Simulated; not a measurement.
# O6YHgBa2, a composed functional: a self-consistent calculation at fixed positions

Program: an electronic-structure code (development build), plane waves with its own PAW datasets. The cell is a known structure type with other elements put in, at an estimated volume. It was generated, and needn't be a real material.

## Input

Lengths are in Å, energies in eV and positions fractional. Keys for the starting density, mixing and convergence are left out.

```yaml
crystal:
  lattice:
    - [3.082891, 3.075911, 4.344632]
    - [3.082891, -3.075911, 4.344632]
    - [3.103223, 3.075911, -4.344632]
  atoms:
    - { symbol: O, position: [0.292, 0.953, 0.193] }
    - { symbol: O, position: [0.24, 0.515, 0.807] }
    - { symbol: O, position: [0.708, 0.047, 0.807] }
    - { symbol: O, position: [0.76, 0.485, 0.193] }
    - { symbol: "Y", position: [0.0, 0.5, 0.5] }
    - { symbol: O, position: [0.276, 0.547, 0.271] }
    - { symbol: O, position: [0.724, 0.453, 0.729] }
    - { symbol: Hg, position: [0.5, 0.5, 0.0] }
    - { symbol: Ba, position: [0.7509, 0.9981, 0.2472] }
    - { symbol: Ba, position: [0.2491, 0.0019, 0.7528] }
kpoints:
  mp_grid: { grid: [4, 4, 4], shift: [0.0, 0.0, 0.5] }
magnetization:
  spin_polarized: false
scf:
  occupations: { method: fermi_dirac, width: 0.0129 }
  lower_state_search: "off"
hamiltonian:
  pseudopotentials: { kind: paw }
  xc: { exchange: r2scan, correlation: pbe }
basis:
  ecutwfc: 500
```

## Result

- Free energy: -33028.5238 eV per cell, -3302.8524 eV per atom (its zero depends on the PAW datasets)
- Energy extrapolated to zero smearing: -33028.5211 eV per cell
- Valence electrons: 87
- k-points at the start of the run: 20
- Spin: not polarised

Electrons near each atom are the smooth valence density's integral over a sphere (radii in Å: O 0.95, Y 1.40, Hg 1.40, Ba 1.40). The spheres may overlap, only waves up to 11 Å⁻¹ are summed, and the values aren't ionic charges.

| Atom | Electrons |
|---|---|
| O 1 | 5.67 |
| O 2 | 5.67 |
| O 3 | 5.67 |
| O 4 | 5.67 |
| Y 5 | 8.73 |
| O 6 | 5.68 |
| O 7 | 5.68 |
| Hg 8 | 19.47 |
| Ba 9 | 7.32 |
| Ba 10 | 7.32 |

Long-wave Fourier components of the smooth valence density, as its integral over the cell times exp(-iG·r), in electrons:

| h k l | d, Å | Re | Im |
|---|---|---|---|
| 0 0 1 | 5.045 | 15.1 | 0.00 |
| 1 1 0 | 5.034 | 14.0 | 0.00 |
| 0 1 -1 | 5.021 | -12.4 | 0.00 |
| 1 0 0 | 5.021 | -12.4 | 0.00 |
| 1 0 1 | 4.362 | -21.9 | 0.00 |
| 0 1 0 | 4.362 | -21.9 | 0.00 |
| 1 1 -1 | 4.345 | 21.4 | 0.00 |
| 1 1 1 | 3.093 | 15.5 | 0.00 |
| 0 1 -2 | 3.081 | -16.6 | 0.00 |
| 1 0 -1 | 3.081 | -16.6 | 0.00 |
| 1 -1 1 | 3.076 | 16.0 | 0.00 |
| 1 2 -1 | 3.076 | -17.1 | 0.00 |
| 2 1 0 | 3.076 | -17.1 | 0.00 |
| 0 1 1 | 2.635 | -1.42 | 0.00 |

This state isn't known to be the ground state.
